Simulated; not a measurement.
# Mn3ZnN, r2SCAN: a self-consistent calculation at fixed positions

Program: an electronic-structure code (development build), plane waves with its own PAW datasets. The cell is strained, with displaced atoms. It was generated, and needn't be a real material.

## Input

Lengths are in Å, energies in eV and positions fractional. Keys for the starting density, mixing and convergence are left out.

```yaml
crystal:
  lattice:
    - [3.802802, -0.021896, -0.035524]
    - [-0.021896, 3.891437, 0.048426]
    - [-0.035524, 0.048426, 3.968439]
  atoms:
    - { symbol: Mn, position: [0.996183, 0.516829, 0.52069] }
    - { symbol: Mn, position: [0.514396, 0.01685, 0.49682] }
    - { symbol: Mn, position: [0.500456, 0.518052, 0.973686] }
    - { symbol: Zn, position: [0.019602, 0.004947, 0.979536] }
    - { symbol: "N", position: [0.516273, 0.465171, 0.512433] }
kpoints:
  mp_grid: { grid: [5, 5, 5], shift: [0.0, 0.0, 0.5] }
magnetization:
  spin_polarized: false
scf:
  occupations: { method: fermi_dirac }
  lower_state_search: "off"
hamiltonian:
  pseudopotentials: { kind: paw }
  xc: r2scan
basis:
  ecutwfc: 500
```

## Result

- Free energy: -15420.9073 eV per cell, -3084.1815 eV per atom (its zero depends on the PAW datasets)
- Energy extrapolated to zero smearing: -15420.7831 eV per cell
- Valence electrons: 62
- k-points at the start of the run: 63
- Spin: not polarised

Electrons near each atom are the smooth valence density's integral over a sphere (radii in Å: Mn 1.40, Zn 1.40, N 1.02). The spheres may overlap, only waves up to 11 Å⁻¹ are summed, and the values aren't ionic charges.

| Atom | Electrons |
|---|---|
| Mn 1 | 15.13 |
| Mn 2 | 15.16 |
| Mn 3 | 14.96 |
| Zn 4 | 11.45 |
| N 5 | 5.31 |

Long-wave Fourier components of the smooth valence density, as its integral over the cell times exp(-iG·r), in electrons:

| h k l | d, Å | Re | Im |
|---|---|---|---|
| 0 0 1 | 3.967 | -6.38 | 4.88 |
| 0 1 0 | 3.890 | -6.02 | 0.21 |
| 1 0 0 | 3.802 | -6.11 | 0.62 |
| 0 1 1 | 2.812 | 0.98 | -0.76 |
| 1 0 -1 | 2.770 | 1.21 | -3.04 |
| 0 1 -1 | 2.744 | 1.49 | 3.89 |
| 1 -1 0 | 2.734 | 1.09 | -2.10 |
| 1 0 1 | 2.720 | 1.37 | -1.80 |
| 1 1 0 | 2.704 | 1.29 | 0.72 |
| 1 -1 -1 | 2.284 | 29.5 | 0.76 |
| 1 1 1 | 2.239 | 29.1 | -3.08 |
| 1 1 -1 | 2.230 | 28.5 | -6.13 |
| 1 -1 1 | 2.220 | 29.1 | 3.80 |
| 0 0 2 | 1.984 | 29.7 | 2.14 |

This state isn't known to be the ground state.
